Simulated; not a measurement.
# Cl6Ga2, PBE: a self-consistent calculation at fixed positions

Program: an electronic-structure code (development build), plane waves with its own PAW datasets. The cell is disordered. It was generated, and needn't be a real material.

## Input

Lengths are in Å, energies in eV and positions fractional. Keys for the starting density, mixing and convergence are left out.

```yaml
crystal:
  lattice:
    - [7.068812, 1.253353, -0.516644]
    - [0.765498, 5.765395, -0.006284]
    - [1.310543, -0.474063, 6.413447]
  atoms:
    - { symbol: Cl, position: [0.235303, 0.213054, 0.312058] }
    - { symbol: Cl, position: [0.506553, 0.038152, 0.622508] }
    - { symbol: Cl, position: [0.404155, 0.607999, 0.431352] }
    - { symbol: Cl, position: [0.832141, 0.152756, 0.358796] }
    - { symbol: Cl, position: [0.836735, 0.883137, 0.859785] }
    - { symbol: Cl, position: [0.235833, 0.778307, 0.025593] }
    - { symbol: Ga, position: [0.836714, 0.649474, 0.292797] }
    - { symbol: Ga, position: [0.09283, 0.321377, 0.85775] }
kpoints:
  mp_grid: { grid: [3, 3, 3], shift: [0.0, 0.5, 0.0] }
magnetization:
  spin_polarized: false
scf:
  occupations: { method: fermi_dirac }
  lower_state_search: "off"
hamiltonian:
  pseudopotentials: { kind: paw }
  xc: pbe
basis:
  ecutwfc: 420
```

## Result

- Free energy: -14042.4111 eV per cell, -1755.3014 eV per atom (its zero depends on the PAW datasets)
- Energy extrapolated to zero smearing: -14042.2551 eV per cell
- Valence electrons: 68
- k-points at the start of the run: 14
- Spin: not polarised

Electrons near each atom are the smooth valence density's integral over a sphere (radii in Å: Cl 1.28, Ga 1.40). The spheres may overlap, only waves up to 11 Å⁻¹ are summed, and the values aren't ionic charges.

| Atom | Electrons |
|---|---|
| Cl 1 | 5.93 |
| Cl 2 | 5.93 |
| Cl 3 | 5.92 |
| Cl 4 | 6.00 |
| Cl 5 | 5.97 |
| Cl 6 | 5.96 |
| Ga 7 | 11.36 |
| Ga 8 | 11.35 |

Long-wave Fourier components of the smooth valence density, as its integral over the cell times exp(-iG·r), in electrons:

| h k l | d, Å | Re | Im |
|---|---|---|---|
| 1 0 0 | 6.800 | 12.0 | -1.29 |
| 0 0 1 | 6.497 | -1.89 | -7.06 |
| 0 1 0 | 5.524 | -0.52 | 0.43 |
| 1 1 0 | 5.136 | -15.3 | -1.73 |
| 1 0 1 | 5.047 | 19.0 | -7.69 |
| 1 0 -1 | 4.412 | 5.30 | -6.03 |
| 0 1 -1 | 4.397 | -8.18 | -5.51 |
| 1 1 1 | 4.073 | -3.62 | -3.90 |
| 0 1 1 | 4.042 | 7.89 | 7.60 |
| 1 1 -1 | 3.987 | 1.39 | 2.31 |
| 1 -1 0 | 3.756 | 4.49 | 7.59 |
| 1 -1 1 | 3.455 | -12.7 | -1.62 |
| 2 1 0 | 3.404 | -17.2 | -6.60 |
| 2 0 0 | 3.400 | -7.02 | 8.71 |

This state isn't known to be the ground state.
